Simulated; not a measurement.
# DyAu, r2SCAN: a self-consistent calculation at fixed positions

Program: an electronic-structure code (development build), plane waves with its own PAW datasets. The cell is a known structure type with other elements put in, at an estimated volume. It was generated, and needn't be a real material.

## Input

Lengths are in Å, energies in eV and positions fractional. Keys for the starting density, mixing and convergence are left out.

```yaml
crystal:
  lattice:
    - [3.53523, 0.0, 0.0]
    - [0.0, 3.53523, 0.0]
    - [0.0, 0.0, 3.53523]
  atoms:
    - { symbol: Dy, position: [0.5, 0.5, 0.5] }
    - { symbol: Au, position: [0.0, 0.0, 0.0] }
kpoints:
  mp_grid: { grid: [5, 5, 5], shift: [0.5, 0.5, 0.5] }
magnetization:
  spin_polarized: false
scf:
  occupations: { method: cold, width: 0.0877 }
hamiltonian:
  pseudopotentials: { kind: paw }
  xc: r2scan
basis:
  ecutwfc: 500
```

## Result

- Free energy: -23778.5974 eV per cell, -11889.2987 eV per atom (its zero depends on the PAW datasets)
- Energy extrapolated to zero smearing: -23778.5905 eV per cell
- Valence electrons: 39
- k-points at the start of the run: 63 (the crystal's symmetry wasn't imposed)
- Spin: not polarised

Electrons near each atom are the smooth valence density's integral over a sphere (radii in Å: Dy 1.40, Au 1.40). The spheres may overlap, only waves up to 11 Å⁻¹ are summed, and the values aren't ionic charges.

| Atom | Electrons |
|---|---|
| Dy 1 | 17.91 |
| Au 2 | 17.99 |

Long-wave Fourier components of the smooth valence density, as its integral over the cell times exp(-iG·r), in electrons:

| h k l | d, Å | Re | Im |
|---|---|---|---|
| 0 0 1 | 3.535 | -0.66 | 0.00 |
| 0 1 0 | 3.535 | -0.66 | 0.00 |
| 1 0 0 | 3.535 | -0.66 | 0.00 |
| 0 1 1 | 2.500 | 20.6 | 0.00 |
| 0 1 -1 | 2.500 | 20.6 | 0.00 |
| 1 0 1 | 2.500 | 20.6 | 0.00 |
| 1 0 -1 | 2.500 | 20.6 | 0.00 |
| 1 1 0 | 2.500 | 20.6 | 0.00 |
| 1 -1 0 | 2.500 | 20.6 | 0.00 |
| 1 1 1 | 2.041 | -1.76 | 0.00 |
| 1 1 -1 | 2.041 | -1.76 | 0.00 |
| 1 -1 1 | 2.041 | -1.76 | 0.00 |
| 1 -1 -1 | 2.041 | -1.76 | 0.00 |
| 0 0 2 | 1.768 | 12.8 | 0.00 |

This state isn't known to be the ground state.
